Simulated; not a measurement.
# In2Rb4Au7, r2SCAN: a self-consistent calculation at fixed positions

Program: an electronic-structure code (development build), plane waves with its own PAW datasets. The cell is a known structure type with other elements put in, then strained and with its atoms displaced. It was generated, and needn't be a real material.

## Input

Lengths are in Å, energies in eV and positions fractional. Keys for the starting density, mixing and convergence are left out.

```yaml
crystal:
  lattice:
    - [6.731575, -0.011464, 0.026244]
    - [-3.375715, 5.718849, -0.021707]
    - [-3.331679, 1.89597, 9.388397]
  atoms:
    - { symbol: In, position: [0.485235, 0.593775, 0.341115] }
    - { symbol: In, position: [0.553916, 0.495344, 0.626699] }
    - { symbol: Rb, position: [0.810495, 0.191781, 0.424013] }
    - { symbol: Rb, position: [0.188181, 0.848866, 0.573284] }
    - { symbol: Au, position: [0.943832, 0.996181, 0.971597] }
    - { symbol: Au, position: [0.789118, 0.171706, 0.783039] }
    - { symbol: Au, position: [0.829973, 0.832543, 0.763464] }
    - { symbol: Au, position: [0.243071, 0.202622, 0.77589] }
    - { symbol: Au, position: [0.195409, 0.71897, 0.245662] }
    - { symbol: Au, position: [0.819276, 0.789779, 0.22405] }
    - { symbol: Au, position: [0.217963, 0.194215, 0.242357] }
    - { symbol: Rb, position: [0.643229, 0.272411, 0.074428] }
    - { symbol: Rb, position: [0.313173, 0.664874, 0.948692] }
kpoints:
  mp_grid: { grid: [3, 3, 2], shift: [0.0, 0.0, 0.5] }
magnetization:
  spin_polarized: false
scf:
  occupations: { method: methfessel_paxton, width: 0.0272 }
  lower_state_search: "off"
hamiltonian:
  pseudopotentials: { kind: paw }
  xc: r2scan
basis:
  ecutwfc: 500
```

## Result

- Free energy: -116479.6944 eV per cell, -8959.9765 eV per atom (its zero depends on the PAW datasets)
- Energy extrapolated to zero smearing: -116479.6942 eV per cell
- Valence electrons: 195
- k-points at the start of the run: 9
- Spin: not polarised

Electrons near each atom are the smooth valence density's integral over a sphere (radii in Å: In 1.40, Rb 1.40, Au 1.40). The spheres may overlap, only waves up to 11 Å⁻¹ are summed, and the values aren't ionic charges.

| Atom | Electrons |
|---|---|
| In 1 | 11.98 |
| In 2 | 11.64 |
| Rb 3 | 7.47 |
| Rb 4 | 7.47 |
| Au 5 | 18.48 |
| Au 6 | 18.40 |
| Au 7 | 18.22 |
| Au 8 | 17.98 |
| Au 9 | 18.02 |
| Au 10 | 18.05 |
| Au 11 | 17.90 |
| Rb 12 | 7.47 |
| Rb 13 | 7.47 |

Long-wave Fourier components of the smooth valence density, as its integral over the cell times exp(-iG·r), in electrons:

| h k l | d, Å | Re | Im |
|---|---|---|---|
| 0 0 1 | 9.404 | 15.5 | 0.03 |
| 1 -1 -1 | 5.680 | 14.1 | -1.59 |
| 1 0 0 | 5.679 | 20.9 | 4.59 |
| 0 1 0 | 5.603 | 25.6 | 5.06 |
| 1 -1 0 | 5.387 | 52.5 | 6.76 |
| 1 0 -1 | 5.347 | 44.8 | 3.03 |
| 0 1 1 | 5.290 | 48.7 | 12.1 |
| 0 0 2 | 4.702 | -63.7 | 9.87 |
| 1 0 1 | 4.487 | -4.41 | 7.32 |
| 1 -1 -2 | 4.466 | -3.52 | 3.61 |
| 0 1 -1 | 4.446 | -3.98 | -19.5 |
| 1 -1 1 | 4.064 | 1.14 | 13.6 |
| 1 0 -2 | 4.031 | -8.04 | 0.13 |
| 0 1 2 | 4.009 | 1.33 | 5.99 |

This state isn't known to be the ground state.
